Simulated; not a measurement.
# NiBaHg2O5, PBE: a self-consistent calculation at fixed positions

Program: an electronic-structure code (development build), plane waves with its own PAW datasets. The cell is a known structure type with other elements put in, then strained and with its atoms displaced. It was generated, and needn't be a real material.

## Input

Lengths are in Å, energies in eV and positions fractional. Keys for the starting density, mixing and convergence are left out.

```yaml
crystal:
  lattice:
    - [0.077793, 5.532341, -0.094208]
    - [4.07711, 0.050739, -0.027316]
    - [2.118635, 2.88418, -5.609096]
  atoms:
    - { symbol: Ni, position: [0.480692, 0.477515, 0.014613] }
    - { symbol: Ba, position: [0.02768, 0.004346, 0.975506] }
    - { symbol: Hg, position: [0.709756, 0.19102, 0.615637] }
    - { symbol: Hg, position: [0.314706, 0.780583, 0.410163] }
    - { symbol: O, position: [0.092059, 0.344349, 0.344704] }
    - { symbol: O, position: [0.56874, 0.313314, 0.355708] }
    - { symbol: O, position: [0.879241, 0.68403, 0.664007] }
    - { symbol: O, position: [0.444074, 0.700671, 0.638445] }
    - { symbol: O, position: [0.501004, 0.059963, 0.977165] }
kpoints:
  mp_grid: { grid: [4, 5, 3], shift: [0.0, 0.5, 0.5] }
magnetization:
  spin_polarized: false
scf:
  occupations: { method: fermi_dirac }
  lower_state_search: "off"
hamiltonian:
  pseudopotentials: { kind: paw }
  xc: pbe
basis:
  ecutwfc: 420
```

## Result

- Free energy: -42243.4511 eV per cell, -4693.7168 eV per atom (its zero depends on the PAW datasets)
- Energy extrapolated to zero smearing: -42243.3478 eV per cell
- Valence electrons: 98
- k-points at the start of the run: 31
- Spin: not polarised

Electrons near each atom are the smooth valence density's integral over a sphere (radii in Å: Ni 1.38, Ba 1.40, Hg 1.40, O 0.95). The spheres may overlap, only waves up to 11 Å⁻¹ are summed, and the values aren't ionic charges.

| Atom | Electrons |
|---|---|
| Ni 1 | 17.67 |
| Ba 2 | 7.34 |
| Hg 3 | 18.95 |
| Hg 4 | 18.85 |
| O 5 | 5.56 |
| O 6 | 5.50 |
| O 7 | 5.53 |
| O 8 | 5.61 |
| O 9 | 5.71 |

Long-wave Fourier components of the smooth valence density, as its integral over the cell times exp(-iG·r), in electrons:

| h k l | d, Å | Re | Im |
|---|---|---|---|
| 0 0 1 | 5.546 | -11.7 | 2.58 |
| 1 0 1 | 5.015 | -25.8 | -0.58 |
| 1 0 0 | 4.883 | -27.1 | -1.00 |
| 0 1 1 | 3.842 | -4.57 | -0.49 |
| 0 1 0 | 3.809 | -5.41 | -2.77 |
| 1 1 1 | 3.322 | -10.5 | 5.07 |
| 1 -1 0 | 3.240 | -11.4 | 2.05 |
| 1 0 2 | 3.122 | 6.44 | -4.82 |
| 1 0 -1 | 3.027 | 9.81 | -3.26 |
| 1 1 2 | 2.890 | 29.6 | -0.96 |
| 1 1 0 | 2.812 | 28.7 | 4.15 |
| 1 -1 1 | 2.809 | 31.0 | -7.47 |
| 1 -1 -1 | 2.787 | 28.7 | -4.11 |
| 0 0 2 | 2.773 | 20.6 | -1.23 |

This state isn't known to be the ground state.
